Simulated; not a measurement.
# Sc2Cs2I6, PBE: a self-consistent calculation at fixed positions

Program: an electronic-structure code (development build), plane waves with its own PAW datasets. The cell is a known structure type with other elements put in, then strained and with its atoms displaced. It was generated, and needn't be a real material.

## Input

Lengths are in Å, energies in eV and positions fractional. Keys for the starting density, mixing and convergence are left out.

```yaml
crystal:
  lattice:
    - [4.265229, 6.398478, 0.197147]
    - [-4.421784, 6.488865, 0.150471]
    - [0.038969, 0.167557, 6.548783]
  atoms:
    - { symbol: Sc, position: [0.972952, 0.983992, 0.991024] }
    - { symbol: Sc, position: [0.044112, 0.958068, 0.502886] }
    - { symbol: Cs, position: [0.355437, 0.345488, 0.745255] }
    - { symbol: Cs, position: [0.671574, 0.659514, 0.262255] }
    - { symbol: I, position: [0.141668, 0.153307, 0.27477] }
    - { symbol: I, position: [0.875208, 0.309279, 0.738188] }
    - { symbol: I, position: [0.68788, 0.142645, 0.237703] }
    - { symbol: I, position: [0.827281, 0.844786, 0.716936] }
    - { symbol: I, position: [0.128166, 0.661827, 0.272565] }
    - { symbol: I, position: [0.311883, 0.845653, 0.757189] }
kpoints:
  mp_grid: { grid: [3, 3, 3], shift: [0.5, 0.0, 0.0] }
magnetization:
  spin_polarized: false
scf:
  occupations: { method: fermi_dirac }
  lower_state_search: "off"
hamiltonian:
  pseudopotentials: { kind: paw }
  xc: pbe
basis:
  ecutwfc: 420
```

## Result

- Free energy: -60700.3560 eV per cell, -6070.0356 eV per atom (its zero depends on the PAW datasets)
- Energy extrapolated to zero smearing: -60700.2748 eV per cell
- Valence electrons: 142
- k-points at the start of the run: 14
- Spin: not polarised

Electrons near each atom are the smooth valence density's integral over a sphere (radii in Å: Sc 1.40, Cs 1.40, I 1.40). The spheres may overlap, only waves up to 11 Å⁻¹ are summed, and the values aren't ionic charges.

| Atom | Electrons |
|---|---|
| Sc 1 | 9.84 |
| Sc 2 | 10.19 |
| Cs 3 | 6.68 |
| Cs 4 | 6.69 |
| I 5 | 15.31 |
| I 6 | 15.18 |
| I 7 | 15.23 |
| I 8 | 15.31 |
| I 9 | 15.22 |
| I 10 | 15.25 |

Long-wave Fourier components of the smooth valence density, as its integral over the cell times exp(-iG·r), in electrons:

| h k l | d, Å | Re | Im |
|---|---|---|---|
| 0 1 0 | 7.277 | 33.3 | 3.13 |
| 1 0 0 | 7.124 | 37.9 | 1.08 |
| 0 0 1 | 6.542 | -7.58 | 0.72 |
| 1 1 0 | 6.436 | 27.2 | 3.13 |
| 1 0 1 | 4.915 | -12.1 | 1.71 |
| 0 1 1 | 4.913 | -10.5 | -1.64 |
| 0 1 -1 | 4.818 | 10.8 | -4.83 |
| 1 0 -1 | 4.727 | 2.37 | 5.84 |
| 1 1 1 | 4.714 | 15.6 | 3.73 |
| 1 1 -1 | 4.471 | -12.0 | -0.46 |
| 1 -1 0 | 4.342 | 1.33 | 1.40 |
| 1 2 0 | 3.882 | 0.00 | -1.24 |
| 2 1 0 | 3.812 | -2.72 | -4.69 |
| 0 2 0 | 3.639 | -18.7 | 2.18 |

This state isn't known to be the ground state.
